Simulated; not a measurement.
# Cd4Sc4, r2SCAN: a self-consistent calculation at fixed positions

Program: an electronic-structure code (development build), plane waves with its own PAW datasets. The cell is a slab in vacuum. It was generated, and needn't be a real material.

## Input

Lengths are in Å, energies in eV and positions fractional. Keys for the starting density, mixing and convergence are left out.

```yaml
crystal:
  lattice:
    - [3.634741, 0.0, 0.0]
    - [-0.004582, 3.630532, 0.0]
    - [0.0, 0.0, 29.99031019]
  atoms:
    - { symbol: Cd, position: [0.509712, 0.562724, 0.35159408] }
    - { symbol: Cd, position: [0.510074, 0.460447, 0.45651809] }
    - { symbol: Cd, position: [0.462258, 0.509371, 0.58390204] }
    - { symbol: Cd, position: [0.45579, 0.532763, 0.71657512] }
    - { symbol: Sc, position: [0.987887, 0.078573, 0.28342488] }
    - { symbol: Sc, position: [0.845442, 0.042089, 0.40440083] }
    - { symbol: Sc, position: [0.008856, 0.896578, 0.53040219] }
    - { symbol: Sc, position: [0.958345, 0.986559, 0.64251821] }
kpoints:
  mp_grid: { grid: [5, 5, 1], shift: [0.5, 0.5, 0.0] }
magnetization:
  spin_polarized: false
scf:
  occupations: { method: fermi_dirac }
  lower_state_search: "off"
hamiltonian:
  pseudopotentials: { kind: paw }
  xc: r2scan
efield:
  axis: 3
  dipole_correction: true
basis:
  ecutwfc: 500
```

## Result

- Free energy: -41633.3929 eV per cell, -5204.1741 eV per atom (its zero depends on the PAW datasets)
- Energy extrapolated to zero smearing: -41633.2411 eV per cell
- Valence electrons: 124
- k-points at the start of the run: 13
- Spin: not polarised

Electrons near each atom are the smooth valence density's integral over a sphere (radii in Å: Cd 1.40, Sc 1.40). The spheres may overlap, only waves up to 11 Å⁻¹ are summed, and the values aren't ionic charges.

| Atom | Electrons |
|---|---|
| Cd 1 | 18.87 |
| Cd 2 | 18.87 |
| Cd 3 | 18.90 |
| Cd 4 | 18.58 |
| Sc 5 | 9.18 |
| Sc 6 | 9.55 |
| Sc 7 | 9.33 |
| Sc 8 | 9.27 |

Long-wave Fourier components of the smooth valence density, as its integral over the cell times exp(-iG·r), in electrons:

| h k l | d, Å | Re | Im |
|---|---|---|---|
| 0 0 1 | 29.990 | -81.2 | 1.87 |
| 0 0 2 | 14.995 | 4.57 | 3.85 |
| 0 0 3 | 9.997 | 25.5 | -8.45 |
| 0 0 4 | 7.498 | -6.64 | 0.72 |
| 0 0 5 | 5.998 | -4.63 | 10.7 |
| 0 0 6 | 4.998 | -11.8 | -6.33 |
| 0 0 7 | 4.284 | 21.8 | -14.0 |
| 0 0 8 | 3.749 | -7.21 | 27.7 |
| 1 0 0 | 3.635 | -34.1 | 2.26 |
| 0 1 0 | 3.631 | -32.3 | 5.83 |
| 1 0 1 | 3.608 | 32.2 | -11.0 |
| 1 0 -1 | 3.608 | 13.6 | 4.24 |
| 0 1 1 | 3.604 | 15.8 | -13.7 |
| 0 1 -1 | 3.604 | 26.7 | 6.38 |

This state isn't known to be the ground state.
